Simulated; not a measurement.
# N2H12B2, r2SCAN: a self-consistent calculation at fixed positions

Program: an electronic-structure code (development build), plane waves with its own PAW datasets. The cell matches entry 4116439 of the Crystallography Open Database, at 0.984 times its volume per atom.

## Input

Lengths are in Å, energies in eV and positions fractional. Keys for the starting density, mixing and convergence are left out.

```yaml
crystal:
  lattice:
    - [5.365776, 0.0, 0.0]
    - [0.0, 4.860528, 0.0]
    - [0.0, 0.0, 4.958992]
  atoms:
    - { symbol: "N", position: [0.0, 0.235, 0.314] }
    - { symbol: "N", position: [0.5, 0.765, 0.814] }
    - { symbol: H, position: [0.0, 0.453, 0.341] }
    - { symbol: H, position: [0.5, 0.547, 0.841] }
    - { symbol: H, position: [0.14, 0.148, 0.397] }
    - { symbol: H, position: [0.36, 0.852, 0.897] }
    - { symbol: H, position: [0.86, 0.148, 0.397] }
    - { symbol: H, position: [0.64, 0.852, 0.897] }
    - { symbol: B, position: [0.0, 0.185, 0.0] }
    - { symbol: B, position: [0.5, 0.815, 0.5] }
    - { symbol: H, position: [0.0, 0.957, 0.94] }
    - { symbol: H, position: [0.5, 0.043, 0.44] }
    - { symbol: H, position: [0.185, 0.264, 0.9] }
    - { symbol: H, position: [0.315, 0.736, 0.4] }
    - { symbol: H, position: [0.815, 0.264, 0.9] }
    - { symbol: H, position: [0.685, 0.736, 0.4] }
kpoints:
  mp_grid: { grid: [4, 4, 4], shift: [0.0, 0.0, 0.5] }
magnetization:
  spin_polarized: false
scf:
  occupations: { method: cold, width: 0.0463 }
  lower_state_search: "off"
hamiltonian:
  pseudopotentials: { kind: paw }
  xc: r2scan
basis:
  ecutwfc: 500
```

## Result

- Free energy: -1277.7032 eV per cell, -79.8565 eV per atom (its zero depends on the PAW datasets)
- Energy extrapolated to zero smearing: -1277.7032 eV per cell
- Valence electrons: 28
- k-points at the start of the run: 18
- Spin: not polarised

Electrons near each atom are the smooth valence density's integral over a sphere (radii in Å: N 1.02, H 0.66, B 1.15). The spheres may overlap, only waves up to 11 Å⁻¹ are summed, and the values aren't ionic charges.

| Atom | Electrons |
|---|---|
| N 1 | 5.70 |
| N 2 | 5.70 |
| H 3 | 0.85 |
| H 4 | 0.85 |
| H 5 | 1.08 |
| H 6 | 1.08 |
| H 7 | 1.08 |
| H 8 | 1.08 |
| B 9 | 3.89 |
| B 10 | 3.89 |
| H 11 | 0.85 |
| H 12 | 0.85 |
| H 13 | 0.82 |
| H 14 | 0.82 |
| H 15 | 0.82 |
| H 16 | 0.82 |

Long-wave Fourier components of the smooth valence density, as its integral over the cell times exp(-iG·r), in electrons:

| h k l | d, Å | Re | Im |
|---|---|---|---|
| 0 1 0 | 4.861 | 4.38 | 0.00 |
| 1 0 1 | 3.642 | 1.23 | -7.64 |
| 1 0 -1 | 3.642 | 1.23 | 7.64 |
| 1 1 0 | 3.602 | 0.00 | -13.5 |
| 1 -1 0 | 3.602 | 0.00 | 13.5 |
| 0 1 1 | 3.471 | -6.65 | -0.56 |
| 0 1 -1 | 3.471 | 6.65 | -0.56 |
| 1 1 1 | 2.914 | 1.97 | 0.14 |
| 1 1 -1 | 2.914 | 1.97 | -0.14 |
| 1 -1 1 | 2.914 | 1.97 | 0.14 |
| 1 -1 -1 | 2.914 | 1.97 | -0.14 |
| 2 0 0 | 2.683 | 8.75 | 0.00 |
| 0 0 2 | 2.479 | 0.05 | 10.3 |
| 0 2 0 | 2.430 | -8.01 | 0.00 |

This state isn't known to be the ground state.
